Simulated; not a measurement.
# RbLiH3, r2SCAN: a self-consistent calculation at fixed positions

Program: an electronic-structure code (development build), plane waves with its own PAW datasets. The cell is a known structure type with other elements put in, then strained and with its atoms displaced. It was generated, and needn't be a real material.

## Input

Lengths are in Å, energies in eV and positions fractional. Keys for the starting density, mixing and convergence are left out.

```yaml
crystal:
  lattice:
    - [4.31008, 0.033497, 0.001707]
    - [0.033497, 4.31262, 0.01611]
    - [0.001707, 0.01611, 4.307826]
  atoms:
    - { symbol: Rb, position: [0.961805, 0.039929, 0.0424] }
    - { symbol: Li, position: [0.493521, 0.496643, 0.485671] }
    - { symbol: H, position: [0.081128, 0.455263, 0.441273] }
    - { symbol: H, position: [0.507404, 0.000512, 0.515372] }
    - { symbol: H, position: [0.600866, 0.50042, 0.074011] }
kpoints:
  mp_grid: { grid: [4, 4, 4], shift: [0.0, 0.0, 0.5] }
magnetization:
  spin_polarized: false
scf:
  occupations: { method: fermi_dirac, width: 0.0213 }
  lower_state_search: "off"
hamiltonian:
  pseudopotentials: { kind: paw }
  xc: r2scan
basis:
  ecutwfc: 500
```

## Result

- Free energy: -3529.7538 eV per cell, -705.9508 eV per atom (its zero depends on the PAW datasets)
- Energy extrapolated to zero smearing: -3529.7523 eV per cell
- Valence electrons: 15
- k-points at the start of the run: 32
- Spin: not polarised

Electrons near each atom are the smooth valence density's integral over a sphere (radii in Å: Rb 1.40, Li 1.40, H 0.66). The spheres may overlap, only waves up to 11 Å⁻¹ are summed, and the values aren't ionic charges.

| Atom | Electrons |
|---|---|
| Rb 1 | 7.49 |
| Li 2 | 2.67 |
| H 3 | 0.57 |
| H 4 | 0.56 |
| H 5 | 0.58 |

Long-wave Fourier components of the smooth valence density, as its integral over the cell times exp(-iG·r), in electrons:

| h k l | d, Å | Re | Im |
|---|---|---|---|
| 0 1 0 | 4.312 | 2.67 | -1.76 |
| 1 0 0 | 4.310 | 2.71 | 1.43 |
| 0 0 1 | 4.308 | 2.60 | -2.45 |
| 1 1 0 | 3.072 | 5.27 | -0.17 |
| 0 1 1 | 3.059 | 4.74 | -0.97 |
| 1 0 1 | 3.048 | 5.76 | 0.86 |
| 1 0 -1 | 3.046 | 5.09 | 2.72 |
| 0 1 -1 | 3.036 | 5.40 | -0.56 |
| 1 -1 0 | 3.025 | 4.93 | 2.14 |
| 1 1 1 | 2.508 | 2.89 | -1.71 |
| 1 1 -1 | 2.494 | 3.09 | 0.43 |
| 1 -1 -1 | 2.481 | 2.06 | 1.66 |
| 1 -1 1 | 2.470 | 2.75 | -0.38 |
| 0 2 0 | 2.156 | 4.93 | -0.78 |

This state isn't known to be the ground state.
